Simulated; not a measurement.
# HgCN2, PBE: a self-consistent calculation at fixed positions

Program: an electronic-structure code (development build), plane waves with its own PAW datasets. The cell is a known structure type with other elements put in, at an estimated volume. It was generated, and needn't be a real material.

## Input

Lengths are in Å, energies in eV and positions fractional. Keys for the starting density, mixing and convergence are left out.

```yaml
crystal:
  lattice:
    - [1.417862, -3.524367, 0.0]
    - [0.0, 2.047387, -3.199954]
    - [3.671326, 3.524367, 0.0]
  atoms:
    - { symbol: Hg, position: [0.0, 0.0, 0.0] }
    - { symbol: C, position: [0.5, 0.5, 0.5] }
    - { symbol: "N", position: [0.37, 0.63, 0.11] }
    - { symbol: "N", position: [0.63, 0.37, 0.89] }
kpoints:
  mp_grid: { grid: [6, 6, 4], shift: [0.0, 0.0, 0.0] }
magnetization:
  spin_polarized: false
scf:
  occupations: { method: fermi_dirac }
  lower_state_search: "off"
hamiltonian:
  pseudopotentials: { kind: paw }
  xc: pbe
basis:
  ecutwfc: 420
```

## Result

- Free energy: -14821.4437 eV per cell, -3705.3609 eV per atom (its zero depends on the PAW datasets)
- Energy extrapolated to zero smearing: -14821.4114 eV per cell
- Valence electrons: 34
- k-points at the start of the run: 47
- Spin: not polarised

Electrons near each atom are the smooth valence density's integral over a sphere (radii in Å: Hg 1.40, C 1.06, N 1.02). The spheres may overlap, only waves up to 11 Å⁻¹ are summed, and the values aren't ionic charges.

| Atom | Electrons |
|---|---|
| Hg 1 | 18.74 |
| C 2 | 3.21 |
| N 3 | 4.57 |
| N 4 | 4.57 |

Long-wave Fourier components of the smooth valence density, as the integral over the cell of the density times exp(-iG·r), in electrons:

| h k l | d, Å | Re | Im |
|---|---|---|---|
| 0 0 1 | 4.592 | 19.4 | 0.00 |
| 0 1 0 | 3.200 | 6.08 | 0.00 |
| 1 -1 -1 | 3.200 | 6.08 | 0.00 |
| 1 0 0 | 3.200 | 6.08 | 0.00 |
| 0 1 1 | 2.969 | 14.1 | 0.00 |
| 1 0 -1 | 2.969 | 14.1 | 0.00 |
| 1 -1 0 | 2.969 | 14.0 | 0.00 |
| 0 1 -1 | 2.379 | 6.30 | 0.00 |
| 1 0 1 | 2.379 | 6.30 | 0.00 |
| 1 -1 -2 | 2.379 | 6.30 | 0.00 |
| 0 0 2 | 2.296 | 11.8 | 0.00 |
| 0 1 2 | 2.112 | 9.86 | 0.00 |
| 1 0 -2 | 2.112 | 9.86 | 0.00 |
| 1 -1 1 | 2.112 | 9.86 | 0.00 |

This state isn't known to be the ground state.
